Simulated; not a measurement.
# SeNCH3, r2SCAN: a self-consistent calculation at fixed positions

Program: an electronic-structure code (development build), plane waves with its own PAW datasets. The system is an isolated atom, molecule or cluster in a periodic box.

## Input

Lengths are in Å, energies in eV and positions fractional. Keys for the starting density, mixing and convergence are left out.

```yaml
crystal:
  lattice:
    - [13.701757, 0.0, 0.0]
    - [0.0, 14.435995, 0.0]
    - [0.0, 0.0, 14.571445]
  atoms:
    - { symbol: Se, position: [0.434275184, 0.412187243, 0.40835574] }
    - { symbol: "N", position: [0.522644468, 0.471474634, 0.459643899] }
    - { symbol: C, position: [0.500759142, 0.535921612, 0.537496627] }
    - { symbol: H, position: [0.47002281, 0.49577672, 0.59164426] }
    - { symbol: H, position: [0.451237861, 0.587812757, 0.514934281] }
    - { symbol: H, position: [0.565724816, 0.564543724, 0.560771685] }
kpoints:
  mp_grid: { grid: [1, 1, 1], shift: [0.0, 0.0, 0.0] }
magnetization:
  spin_polarized: false
scf:
  occupations: { method: fermi_dirac }
  lower_state_search: "off"
hamiltonian:
  pseudopotentials: { kind: paw }
  xc: r2scan
basis:
  ecutwfc: 500
```

## Result

- Free energy: -6159.9842 eV per cell, -1026.6640 eV per atom (its zero depends on the PAW datasets)
- Energy extrapolated to zero smearing: -6159.9543 eV per cell
- Valence electrons: 28
- k-points at the start of the run: 1
- Spin: not polarised

Electrons near each atom are the smooth valence density's integral over a sphere (radii in Å: Se 1.40, N 1.02, C 1.06, H 0.66). The spheres may overlap, only waves up to 11 Å⁻¹ are summed, and the values aren't ionic charges.

| Atom | Electrons |
|---|---|
| Se 1 | 15.47 |
| N 2 | 5.08 |
| C 3 | 4.76 |
| H 4 | 0.91 |
| H 5 | 0.91 |
| H 6 | 0.95 |

Long-wave Fourier components of the smooth valence density, as its integral over the cell times exp(-iG·r), in electrons:

| h k l | d, Å | Re | Im |
|---|---|---|---|
| 0 0 1 | 14.571 | -24.4 | -7.97 |
| 0 1 0 | 14.436 | -24.7 | -7.42 |
| 1 0 0 | 13.702 | -25.8 | -5.58 |
| 0 1 1 | 10.255 | 16.6 | 12.6 |
| 0 1 -1 | 10.255 | 26.6 | -0.61 |
| 1 0 1 | 9.982 | 19.4 | 11.6 |
| 1 0 -1 | 9.982 | 25.7 | -2.59 |
| 1 1 0 | 9.938 | 19.8 | 11.2 |
| 1 -1 0 | 9.938 | 25.9 | -2.04 |
| 1 1 1 | 8.210 | -10.4 | -13.3 |
| 1 1 -1 | 8.210 | -24.7 | -4.76 |
| 1 -1 1 | 8.210 | -24.5 | -5.89 |
| 1 -1 -1 | 8.210 | -20.6 | 9.15 |
| 0 0 2 | 7.286 | 15.3 | 12.6 |

This state isn't known to be the ground state.
